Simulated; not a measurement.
# Sr2Ti2O4, r2SCAN +U: a self-consistent calculation at fixed positions

Program: an electronic-structure code (development build), plane waves with its own PAW datasets. The cell is a known structure type with other elements put in, at an estimated volume. It was generated, and needn't be a real material.

## Input

Lengths are in Å, energies in eV and positions fractional. Keys for the starting density, mixing and convergence are left out.

```yaml
crystal:
  lattice:
    - [3.60553097, 0.0, 0.0]
    - [1.80276548, -8.25580722, 0.0]
    - [0.0, 0.0, -3.96557923]
  atoms:
    - { symbol: Sr, position: [0.3314, 0.3372, 0.75] }
    - { symbol: Sr, position: [0.6686, 0.6628, 0.25] }
    - { symbol: Ti, position: [0.061, 0.878, 0.75], spin: 1.0 }
    - { symbol: Ti, position: [0.939, 0.122, 0.25], spin: 1.0 }
    - { symbol: O, position: [0.945, 0.11, 0.75] }
    - { symbol: O, position: [0.055, 0.89, 0.25] }
    - { symbol: O, position: [0.178, 0.644, 0.75] }
    - { symbol: O, position: [0.822, 0.356, 0.25] }
kpoints:
  mp_grid: { grid: [5, 2, 5], shift: [0.5, 0.5, 0.0] }
magnetization:
  spin_polarized: true
scf:
  occupations: { method: fermi_dirac, width: 0.0153 }
hamiltonian:
  pseudopotentials: { kind: paw }
  xc: r2scan
  hubbard:
    projectors: all-electron-ortho-atomic
    sites: [{ species: Ti, l: d, u_eff: 1.63 }]
basis:
  ecutwfc: 500
```

## Result

- Free energy: -14402.1832 eV per cell, -1800.2729 eV per atom (its zero depends on the PAW datasets)
- Energy extrapolated to zero smearing: -14402.1826 eV per cell
- Valence electrons: 68
- k-points at the start of the run: 25 (the crystal's symmetry wasn't imposed)
- Spin: collinear
- Total spin moment of the cell: about 0.6 μB

Electrons near each atom are the smooth valence density's integral over a sphere (radii in Å: Sr 1.40, Ti 1.40, O 0.95). The spheres may overlap, only waves up to 11 Å⁻¹ are summed, and the values aren't ionic charges. The spin moments are the program's own, from other spheres that don't overlap.

| Atom | Electrons | Spin moment, μB |
|---|---|---|
| Sr 1 | 8.12 | 0.00 |
| Sr 2 | 8.12 | 0.00 |
| Ti 3 | 11.70 | 0.19 |
| Ti 4 | 11.70 | 0.19 |
| O 5 | 5.86 | -0.01 |
| O 6 | 5.86 | -0.01 |
| O 7 | 5.72 | 0.00 |
| O 8 | 5.72 | 0.00 |

Long-wave Fourier components of the smooth valence density, as its integral over the cell times exp(-iG·r), in electrons:

| h k l | d, Å | Re | Im |
|---|---|---|---|
| 0 1 0 | 8.256 | 8.56 | 0.00 |
| 0 2 0 | 4.128 | -5.72 | 0.00 |
| 0 1 1 | 3.575 | -3.52 | 0.00 |
| 0 1 -1 | 3.575 | 3.52 | 0.00 |
| 1 0 0 | 3.522 | 23.0 | 0.00 |
| 1 1 0 | 3.522 | 23.0 | 0.00 |
| 1 -1 0 | 3.016 | 10.9 | 0.00 |
| 1 2 0 | 3.016 | 10.9 | 0.00 |
| 0 2 1 | 2.860 | -4.65 | 0.00 |
| 0 2 -1 | 2.860 | 4.65 | 0.00 |
| 0 3 0 | 2.752 | 2.87 | 0.00 |
| 1 0 1 | 2.634 | 16.4 | 0.00 |
| 1 0 -1 | 2.634 | -16.4 | 0.00 |
| 1 1 1 | 2.634 | -16.4 | 0.00 |

This state isn't known to be the ground state.
